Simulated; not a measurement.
# CdInS2, PBE: a self-consistent calculation at fixed positions

Program: an electronic-structure code (development build), plane waves with its own PAW datasets. The cell is a known structure type with other elements put in, at an estimated volume. It was generated, and needn't be a real material.

## Input

Lengths are in Å, energies in eV and positions fractional. Keys for the starting density, mixing and convergence are left out.

```yaml
crystal:
  lattice:
    - [1.813889, 3.141745, 0.0]
    - [-1.813889, 3.141745, 0.0]
    - [0.0, 0.0, 6.777823]
  atoms:
    - { symbol: Cd, position: [0.0, 0.0, 0.0] }
    - { symbol: In, position: [0.0, 0.0, 0.5] }
    - { symbol: S, position: [0.3333, 0.3334, 0.245] }
    - { symbol: S, position: [0.6667, 0.6666, 0.755] }
kpoints:
  mp_grid: { grid: [6, 6, 3], shift: [0.0, 0.0, 0.5] }
magnetization:
  spin_polarized: false
scf:
  occupations: { method: fermi_dirac }
  lower_state_search: "off"
hamiltonian:
  pseudopotentials: { kind: paw }
  xc: pbe
basis:
  ecutwfc: 420
```

## Result

- Free energy: -15657.6475 eV per cell, -3914.4119 eV per atom (its zero depends on the PAW datasets)
- Energy extrapolated to zero smearing: -15657.6297 eV per cell
- Valence electrons: 45
- k-points at the start of the run: 34
- Spin: not polarised

Electrons near each atom are the smooth valence density's integral over a sphere (radii in Å: Cd 1.40, In 1.40, S 1.32). The spheres may overlap, only waves up to 11 Å⁻¹ are summed, and the values aren't ionic charges.

| Atom | Electrons |
|---|---|
| Cd 1 | 18.76 |
| In 2 | 11.45 |
| S 3 | 5.37 |
| S 4 | 5.37 |

Long-wave Fourier components of the smooth valence density, as its integral over the cell times exp(-iG·r), in electrons:

| h k l | d, Å | Re | Im |
|---|---|---|---|
| 0 0 1 | 6.778 | 7.17 | 0.00 |
| 0 0 2 | 3.389 | 16.4 | 0.00 |
| 0 1 0 | 3.142 | 18.8 | 0.00 |
| 1 0 0 | 3.142 | 18.9 | 0.00 |
| 1 1 0 | 3.142 | 18.9 | 0.00 |
| 0 1 1 | 2.850 | 1.54 | 0.00 |
| 0 1 -1 | 2.850 | 9.86 | 0.00 |
| 1 0 1 | 2.850 | 1.54 | 0.00 |
| 1 0 -1 | 2.850 | 9.86 | 0.00 |
| 1 1 1 | 2.850 | 9.86 | 0.00 |
| 1 1 -1 | 2.850 | 1.54 | 0.00 |
| 0 1 2 | 2.304 | 17.9 | 0.00 |
| 0 1 -2 | 2.304 | 18.1 | 0.00 |
| 1 0 2 | 2.304 | 17.9 | 0.00 |

This state isn't known to be the ground state.
